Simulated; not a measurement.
# O3TbClBi2, PBEsol: a self-consistent calculation at fixed positions

Program: an electronic-structure code (development build), plane waves with its own PAW datasets. The cell is a crystal's, with a point defect. It was generated, and needn't be a real material.

## Input

Lengths are in Å, energies in eV and positions fractional. Keys for the starting density, mixing and convergence are left out.

```yaml
crystal:
  lattice:
    - [3.774278, -0.024932, 0.010605]
    - [-0.024932, 3.821725, 0.006126]
    - [0.024417, 0.014106, 8.775064]
  atoms:
    - { symbol: O, position: [0.986744, 0.47173, 0.845983] }
    - { symbol: O, position: [0.503546, 0.006632, 0.161045] }
    - { symbol: O, position: [0.98553, 0.506637, 0.176046] }
    - { symbol: Tb, position: [0.974748, 0.002897, 0.010676] }
    - { symbol: Cl, position: [0.030402, 0.984117, 0.50106] }
    - { symbol: Bi, position: [0.499871, 0.517785, 0.71038] }
    - { symbol: Bi, position: [0.486036, 0.505004, 0.28074] }
kpoints:
  mp_grid: { grid: [5, 5, 2], shift: [0.0, 0.5, 0.5] }
magnetization:
  spin_polarized: false
scf:
  occupations: { method: fermi_dirac }
  lower_state_search: "off"
hamiltonian:
  pseudopotentials: { kind: paw }
  xc: pbesol
total_charge: -1
basis:
  ecutwfc: 420
```

## Result

- Free energy: -37051.7543 eV per cell, -5293.1078 eV per atom (its zero depends on the PAW datasets)
- Energy extrapolated to zero smearing: -37051.3298 eV per cell
- Valence electrons: 75
- k-points at the start of the run: 25
- Spin: not polarised

Electrons near each atom are the smooth valence density's integral over a sphere (radii in Å: O 0.95, Tb 1.40, Cl 1.28, Bi 1.40). The spheres may overlap, only waves up to 11 Å⁻¹ are summed, and the values aren't ionic charges.

| Atom | Electrons |
|---|---|
| O 1 | 5.67 |
| O 2 | 5.76 |
| O 3 | 5.79 |
| Tb 4 | 17.12 |
| Cl 5 | 6.24 |
| Bi 6 | 12.87 |
| Bi 7 | 13.06 |

Long-wave Fourier components of the smooth valence density, as its integral over the cell times exp(-iG·r), in electrons:

| h k l | d, Å | Re | Im |
|---|---|---|---|
| 0 0 1 | 8.775 | 14.1 | -6.56 |
| 0 0 2 | 4.388 | -6.98 | -7.13 |
| 0 1 0 | 3.821 | -5.99 | 0.71 |
| 1 0 0 | 3.774 | 3.52 | 1.42 |
| 0 1 1 | 3.508 | 10.5 | -5.81 |
| 0 1 -1 | 3.499 | 10.5 | 2.91 |
| 1 0 1 | 3.474 | 14.6 | 6.27 |
| 1 0 -1 | 3.460 | 15.5 | 0.68 |
| 0 0 3 | 2.925 | 4.15 | -0.14 |
| 0 1 2 | 2.886 | 31.2 | -5.95 |
| 0 1 -2 | 2.877 | 29.2 | 4.76 |
| 1 0 2 | 2.869 | 26.2 | 5.04 |
| 1 0 -2 | 2.853 | 24.9 | -2.31 |
| 1 -1 0 | 2.703 | 14.8 | 2.42 |

This state isn't known to be the ground state.
